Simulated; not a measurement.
# Cu2CaS2, r2SCAN0: a self-consistent calculation at fixed positions

Program: an electronic-structure code (development build), plane waves with its own PAW datasets. The cell is strained, with displaced atoms. It was generated, and needn't be a real material.

## Input

Lengths are in Å, energies in eV and positions fractional. Keys for the starting density, mixing and convergence are left out.

```yaml
crystal:
  lattice:
    - [1.982255, 3.472344, 0.024083]
    - [-2.102278, 3.541639, 0.040291]
    - [-0.026833, 0.061532, 6.646903]
  atoms:
    - { symbol: Cu, position: [0.342745, 0.320943, 0.374176], spin: 1.0 }
    - { symbol: Cu, position: [0.66284, 0.676367, 0.619254], spin: 1.0 }
    - { symbol: Ca, position: [0.002914, 0.993645, 0.000576] }
    - { symbol: S, position: [0.329174, 0.351658, 0.747211] }
    - { symbol: S, position: [0.660328, 0.684891, 0.255997] }
kpoints:
  mp_grid: { grid: [3, 3, 2], shift: [0, 0, 0] }
magnetization:
  spin_polarized: true
scf:
  occupations: { method: fermi_dirac }
hamiltonian:
  pseudopotentials: { kind: paw }
  xc: r2scan0
basis:
  ecutwfc: 500
```

## Result

The hybrid ran on the mesh above. Its free energy and density were then corrected to a 5×5×3 mesh, by adding the change that an r2SCAN run showed between the two meshes.

- Free energy: -16896.6018 eV per cell, -3379.3204 eV per atom (its zero depends on the PAW datasets)
- Valence electrons: 60
- k-points at the start of the run: 10
- Spin: collinear, with every site's spin moment under 0.01 μB

Electrons near each atom are the smooth valence density's integral over a sphere (radii in Å: Cu 1.40, Ca 1.40, S 1.32). The spheres may overlap, only waves up to 11 Å⁻¹ are summed, and the values aren't ionic charges.

| Atom | Electrons |
|---|---|
| Cu 1 | 18.40 |
| Cu 2 | 18.41 |
| Ca 3 | 8.36 |
| S 4 | 5.44 |
| S 5 | 5.46 |

Long-wave Fourier components of the smooth valence density, as its integral over the cell times exp(-iG·r), in electrons:

| h k l | d, Å | Re | Im |
|---|---|---|---|
| 0 0 1 | 6.646 | -17.4 | -0.55 |
| 0 1 0 | 3.581 | -10.8 | 0.54 |
| 1 1 0 | 3.505 | -13.3 | 0.57 |
| 1 0 0 | 3.477 | -13.7 | 0.06 |
| 0 0 2 | 3.323 | 0.72 | 0.12 |
| 0 1 1 | 3.174 | 1.57 | -0.70 |
| 0 1 -1 | 3.132 | 28.9 | 0.44 |
| 1 1 1 | 3.124 | 29.7 | 0.91 |
| 1 0 1 | 3.084 | 4.49 | -0.04 |
| 1 0 -1 | 3.078 | 29.7 | -1.40 |
| 1 1 -1 | 3.077 | 4.09 | -0.01 |
| 0 1 2 | 2.455 | 29.7 | 1.10 |
| 1 1 2 | 2.434 | -16.5 | -0.85 |
| 0 1 -2 | 2.417 | -17.7 | 0.83 |

This state isn't known to be the ground state.
